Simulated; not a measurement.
# Sr2Ru6O8, PBE: a self-consistent calculation at fixed positions

Program: an electronic-structure code (development build), plane waves with its own PAW datasets. The cell is a slab in vacuum. It was generated, and needn't be a real material.

## Input

Lengths are in Å, energies in eV and positions fractional. Keys for the starting density, mixing and convergence are left out.

```yaml
crystal:
  lattice:
    - [8.514293, 0.0, 0.0]
    - [4.344603, -6.997463, 0.0]
    - [0.0, 0.0, 11.529127]
  atoms:
    - { symbol: Sr, position: [0.034349, 0.071633, 0.017622] }
    - { symbol: Sr, position: [0.70003, 0.746692, 0.184407] }
    - { symbol: Ru, position: [0.286459, 0.808683, 0.251171] }
    - { symbol: Ru, position: [0.052859, 0.313008, 0.252476] }
    - { symbol: Ru, position: [0.144039, 0.602927, 0.094174] }
    - { symbol: Ru, position: [0.379347, 0.135626, 0.107556] }
    - { symbol: Ru, position: [0.589342, 0.41908, 0.082708] }
    - { symbol: Ru, position: [0.791811, 0.05143, 0.247763] }
    - { symbol: O, position: [0.393745, 0.861975, 0.109321] }
    - { symbol: O, position: [0.876392, 0.411777, 0.108083] }
    - { symbol: O, position: [0.823511, 0.905772, 0.118003] }
    - { symbol: O, position: [0.346593, 0.400081, 0.109766] }
    - { symbol: O, position: [0.013668, 0.616255, 0.246946] }
    - { symbol: O, position: [0.518622, 0.103849, 0.264636] }
    - { symbol: O, position: [0.546981, 0.582978, 0.266992] }
    - { symbol: O, position: [0.062036, 0.055824, 0.268204] }
kpoints:
  mp_grid: { grid: [3, 3, 1], shift: [0.0, 0.5, 0.0] }
magnetization:
  spin_polarized: false
scf:
  occupations: { method: fermi_dirac }
  lower_state_search: "off"
hamiltonian:
  pseudopotentials: { kind: paw }
  xc: pbe
basis:
  ecutwfc: 420
```

## Result

- Free energy: -46879.5626 eV per cell, -2929.9727 eV per atom (its zero depends on the PAW datasets)
- Energy extrapolated to zero smearing: -46879.1458 eV per cell
- Valence electrons: 164
- k-points at the start of the run: 5
- Spin: not polarised

Electrons near each atom are the smooth valence density's integral over a sphere (radii in Å: Sr 1.40, Ru 1.40, O 0.95). The spheres may overlap, only waves up to 11 Å⁻¹ are summed, and the values aren't ionic charges.

| Atom | Electrons |
|---|---|
| Sr 1 | 7.97 |
| Sr 2 | 8.29 |
| Ru 3 | 15.09 |
| Ru 4 | 14.75 |
| Ru 5 | 15.60 |
| Ru 6 | 14.91 |
| Ru 7 | 14.58 |
| Ru 8 | 15.01 |
| O 9 | 5.55 |
| O 10 | 5.50 |
| O 11 | 5.65 |
| O 12 | 5.83 |
| O 13 | 5.50 |
| O 14 | 5.46 |
| O 15 | 5.47 |
| O 16 | 5.60 |

Long-wave Fourier components of the smooth valence density, as its integral over the cell times exp(-iG·r), in electrons:

| h k l | d, Å | Re | Im |
|---|---|---|---|
| 0 0 1 | 11.529 | 67.2 | -121 |
| 1 1 0 | 7.314 | 6.21 | 0.58 |
| 1 0 0 | 7.234 | 4.30 | -11.5 |
| 0 1 0 | 6.997 | 5.29 | -6.32 |
| 1 1 1 | 6.176 | 0.96 | 6.38 |
| 1 1 -1 | 6.176 | 2.86 | 7.22 |
| 1 0 1 | 6.127 | -10.7 | -11.8 |
| 1 0 -1 | 6.127 | 1.14 | -3.63 |
| 0 1 1 | 5.982 | -7.59 | -13.3 |
| 0 1 -1 | 5.982 | -6.36 | 1.06 |
| 0 0 2 | 5.765 | -41.9 | -64.2 |
| 1 1 2 | 4.527 | 15.1 | 15.0 |
| 1 1 -2 | 4.527 | -7.34 | -0.86 |
| 1 0 2 | 4.508 | -14.8 | 6.97 |

This state isn't known to be the ground state.
